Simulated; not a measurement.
# Br2F6Cd2Sb2, a composed functional: a self-consistent calculation at fixed positions

Program: an electronic-structure code (development build), plane waves with its own PAW datasets. The cell is a known structure type with other elements put in, then strained and with its atoms displaced. It was generated, and needn't be a real material.

## Input

Lengths are in Å, energies in eV and positions fractional. Keys for the starting density, mixing and convergence are left out.

```yaml
crystal:
  lattice:
    - [7.309575, 0.027937, 0.07199]
    - [-0.980385, 4.102167, -0.010673]
    - [-2.81253, -2.302591, 7.576529]
  atoms:
    - { symbol: Br, position: [0.754193, 0.432954, 0.059196] }
    - { symbol: Br, position: [0.234827, 0.599585, 0.908793] }
    - { symbol: F, position: [0.426142, 0.405234, 0.330135] }
    - { symbol: F, position: [0.567566, 0.598005, 0.674505] }
    - { symbol: Cd, position: [0.692421, 0.014917, 0.357496] }
    - { symbol: Cd, position: [0.295711, 0.958329, 0.644785] }
    - { symbol: Sb, position: [0.156514, 0.320415, 0.231774] }
    - { symbol: Sb, position: [0.820179, 0.688153, 0.803422] }
    - { symbol: F, position: [0.113493, 0.279835, 0.405833] }
    - { symbol: F, position: [0.885546, 0.710879, 0.598723] }
    - { symbol: F, position: [0.2277, 0.755148, 0.302578] }
    - { symbol: F, position: [0.758757, 0.180308, 0.693429] }
kpoints:
  mp_grid: { grid: [3, 5, 3], shift: [0.0, 0.5, 0.5] }
magnetization:
  spin_polarized: false
scf:
  occupations: { method: fermi_dirac }
  lower_state_search: "off"
hamiltonian:
  pseudopotentials: { kind: paw }
  xc: { exchange: r2scan, correlation: pbe }
basis:
  ecutwfc: 500
```

## Result

- Free energy: -39974.6461 eV per cell, -3331.2205 eV per atom (its zero depends on the PAW datasets)
- Energy extrapolated to zero smearing: -39974.5657 eV per cell
- Valence electrons: 126
- k-points at the start of the run: 23
- Spin: not polarised

Electrons near each atom are the smooth valence density's integral over a sphere (radii in Å: Br 1.40, F 0.96, Cd 1.40, Sb 1.40). The spheres may overlap, only waves up to 11 Å⁻¹ are summed, and the values aren't ionic charges.

| Atom | Electrons |
|---|---|
| Br 1 | 6.16 |
| Br 2 | 6.09 |
| F 3 | 6.88 |
| F 4 | 6.93 |
| Cd 5 | 18.42 |
| Cd 6 | 18.42 |
| Sb 7 | 15.32 |
| Sb 8 | 13.87 |
| F 9 | 7.02 |
| F 10 | 6.79 |
| F 11 | 6.95 |
| F 12 | 6.77 |

Long-wave Fourier components of the smooth valence density, as its integral over the cell times exp(-iG·r), in electrons:

| h k l | d, Å | Re | Im |
|---|---|---|---|
| 0 0 1 | 7.603 | -27.9 | 0.85 |
| 1 0 0 | 6.559 | 1.27 | 0.44 |
| 1 0 -1 | 6.326 | 19.3 | 4.38 |
| 1 0 1 | 4.222 | -4.96 | 1.56 |
| 1 0 -2 | 4.038 | 12.3 | 2.27 |
| 0 1 -1 | 3.994 | 5.70 | -0.86 |
| 1 -1 0 | 3.965 | -0.44 | 3.38 |
| 0 1 0 | 3.931 | 5.09 | 4.10 |
| 0 0 2 | 3.802 | -32.1 | 4.78 |
| 1 -1 1 | 3.601 | 35.4 | -3.55 |
| 2 0 -1 | 3.554 | 35.2 | 6.04 |
| 1 -1 -1 | 3.436 | -31.1 | -3.33 |
| 2 0 0 | 3.280 | -40.9 | -4.15 |
| 1 1 -1 | 3.249 | -18.4 | -4.08 |

This state isn't known to be the ground state.
